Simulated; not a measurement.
# Sn4Fe2, PBE with spin-orbit coupling: a self-consistent calculation at fixed positions

Program: an electronic-structure code (development build), plane waves with its own PAW datasets. The cell matches entry 1538364 of the Crystallography Open Database, at 1.005 times its volume per atom.

## Input

Lengths are in Å, energies in eV and positions fractional. Keys for the starting density, mixing and convergence are left out.

```yaml
crystal:
  lattice:
    - [-3.26590876, 3.26590876, 2.66081401]
    - [3.26590876, -3.26590876, 2.66081401]
    - [3.26590876, 3.26590876, -2.66081401]
  atoms:
    - { symbol: Sn, position: [0.66, 0.16, 0.82] }
    - { symbol: Sn, position: [0.16, 0.34, 0.5] }
    - { symbol: Sn, position: [0.34, 0.84, 0.18] }
    - { symbol: Sn, position: [0.84, 0.66, 0.5] }
    - { symbol: Fe, position: [0.25, 0.25, 0.0], spin: 4, spin_axis: [0.08848, 0.70807, 0.70058] }
    - { symbol: Fe, position: [0.75, 0.75, 0.0], spin: 4, spin_axis: [0.08848, 0.70807, 0.70058] }
kpoints:
  mp_grid: { grid: [4, 4, 4], shift: [0.5, 0.5, 0.5] }
magnetization:
  noncollinear: true
  spin_orbit: true
scf:
  occupations: { method: fermi_dirac }
hamiltonian:
  pseudopotentials: { kind: paw_fr }
  xc: pbe
basis:
  ecutwfc: 420
```

## Result

- Free energy: -33066.6364 eV per cell, -5511.1061 eV per atom (its zero depends on the PAW datasets)
- Energy extrapolated to zero smearing: -33066.5780 eV per cell
- Valence electrons: 88
- k-points at the start of the run: 32
- Spin: spinor wavefunctions
- Total spin moment of the cell: about (0.6, 2.9, 0.0) μB

Electrons near each atom are the smooth valence density's integral over a sphere (radii in Å: Sn 1.40, Fe 1.40). The spheres may overlap, only waves up to 11 Å⁻¹ are summed, and the values aren't ionic charges. The spin moments are the program's own, under a smooth weight round each atom that overlaps its neighbours', so an atom can show some of a neighbour's spin and they needn't add up to the total.

| Atom | Electrons | Spin moment (x, y, z), μB |
|---|---|---|
| Sn 1 | 12.31 | -0.01, -0.04, 0.00 |
| Sn 2 | 12.31 | -0.01, -0.04, 0.00 |
| Sn 3 | 12.31 | -0.01, -0.04, 0.00 |
| Sn 4 | 12.31 | -0.01, -0.04, 0.00 |
| Fe 5 | 15.68 | 0.32, 1.59, 0.01 |
| Fe 6 | 15.68 | 0.32, 1.59, 0.01 |

Long-wave Fourier components of the smooth valence density, as its integral over the cell times exp(-iG·r), in electrons:

| h k l | d, Å | Re | Im |
|---|---|---|---|
| 0 0 1 | 4.619 | 15.1 | 0.00 |
| 1 -1 0 | 4.619 | 15.1 | 0.00 |
| 1 -1 1 | 3.266 | 9.19 | 0.00 |
| 1 -1 -1 | 3.266 | 9.19 | 0.00 |
| 1 1 -1 | 2.661 | 7.89 | 0.00 |
| 0 1 -2 | 2.561 | -21.4 | 0.00 |
| 1 0 1 | 2.561 | -21.4 | 0.00 |
| 1 -2 1 | 2.561 | 21.4 | 0.00 |
| 0 1 1 | 2.561 | 21.4 | 0.00 |
| 1 0 -2 | 2.561 | 21.4 | 0.00 |
| 1 -2 0 | 2.561 | -21.4 | 0.00 |
| 2 -1 0 | 2.561 | 21.4 | 0.00 |
| 2 -1 -1 | 2.561 | -21.4 | 0.00 |
| 0 0 2 | 2.309 | 23.5 | 0.00 |

This state isn't known to be the ground state.
